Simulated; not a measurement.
# Li2Bi2F12, a composed functional: a self-consistent calculation at fixed positions

Program: an electronic-structure code (development build), plane waves with its own PAW datasets. The cell is a slab in vacuum. It was generated, and needn't be a real material.

## Input

Lengths are in Å, energies in eV and positions fractional. Keys for the starting density, mixing and convergence are left out.

```yaml
crystal:
  lattice:
    - [5.138231, 0.0, 0.0]
    - [-2.504157, -4.816993, 0.0]
    - [0.0, 0.0, 24.73642211]
  atoms:
    - { symbol: Li, position: [0.726047, 0.32217, 0.44322738] }
    - { symbol: Li, position: [0.065644, 0.042787, 0.60565425] }
    - { symbol: Bi, position: [0.009751, 0.948968, 0.34969465] }
    - { symbol: Bi, position: [0.444804, 0.733646, 0.51862635] }
    - { symbol: F, position: [0.772837, 0.98104, 0.48928921] }
    - { symbol: F, position: [0.078839, 0.689489, 0.65637715] }
    - { symbol: F, position: [0.180631, 0.089515, 0.41523268] }
    - { symbol: F, position: [0.546077, 0.793468, 0.58869554] }
    - { symbol: F, position: [0.829763, 0.222147, 0.34362286] }
    - { symbol: F, position: [0.212186, 0.963684, 0.53013369] }
    - { symbol: F, position: [0.687133, 0.612419, 0.38027845] }
    - { symbol: F, position: [0.048759, 0.406438, 0.55209324] }
    - { symbol: F, position: [0.281855, 0.614215, 0.45524271] }
    - { symbol: F, position: [0.642152, 0.289592, 0.61885046] }
    - { symbol: F, position: [0.190715, 0.738627, 0.35365534] }
    - { symbol: F, position: [0.587346, 0.460842, 0.51173094] }
kpoints:
  mp_grid: { grid: [4, 4, 1], shift: [0.5, 0.5, 0.0] }
magnetization:
  spin_polarized: false
scf:
  occupations: { method: fermi_dirac }
  lower_state_search: "off"
hamiltonian:
  pseudopotentials: { kind: paw }
  xc: { exchange: slater, correlation: pbe }
efield:
  axis: 3
  dipole_correction: true
basis:
  ecutwfc: 420
```

## Result

- Free energy: -33775.6383 eV per cell, -2110.9774 eV per atom (its zero depends on the PAW datasets)
- Energy extrapolated to zero smearing: -33775.4321 eV per cell
- Valence electrons: 120
- k-points at the start of the run: 8
- Spin: not polarised

Electrons near each atom are the smooth valence density's integral over a sphere (radii in Å: Li 1.40, Bi 1.40, F 0.96). The spheres may overlap, only waves up to 11 Å⁻¹ are summed, and the values aren't ionic charges.

| Atom | Electrons |
|---|---|
| Li 1 | 2.42 |
| Li 2 | 2.36 |
| Bi 3 | 13.87 |
| Bi 4 | 14.64 |
| F 5 | 6.84 |
| F 6 | 6.36 |
| F 7 | 6.77 |
| F 8 | 6.76 |
| F 9 | 6.61 |
| F 10 | 6.63 |
| F 11 | 6.69 |
| F 12 | 6.59 |
| F 13 | 6.83 |
| F 14 | 6.35 |
| F 15 | 6.81 |
| F 16 | 6.71 |

Long-wave Fourier components of the smooth valence density, as the integral over the cell of the density times exp(-iG·r), in electrons:

| h k l | d, Å | Re | Im |
|---|---|---|---|
| 0 0 1 | 24.736 | -96.7 | -13.2 |
| 0 0 2 | 12.368 | 43.8 | 12.7 |
| 0 0 3 | 8.245 | 1.82 | 2.43 |
| 0 0 4 | 6.184 | -14.4 | -20.1 |
| 0 0 5 | 4.947 | -2.85 | 26.4 |
| 0 1 0 | 4.817 | 5.52 | 19.8 |
| 0 1 1 | 4.728 | -2.30 | -25.3 |
| 0 1 -1 | 4.728 | -2.96 | -6.99 |
| 1 0 0 | 4.559 | 5.29 | -4.27 |
| 1 -1 0 | 4.508 | -1.87 | 3.44 |
| 0 1 2 | 4.489 | -4.22 | 18.2 |
| 0 1 -2 | 4.489 | -2.42 | -1.88 |
| 1 0 1 | 4.484 | 2.83 | -7.02 |
| 1 0 -1 | 4.484 | 1.57 | 16.4 |

This state isn't known to be the ground state.
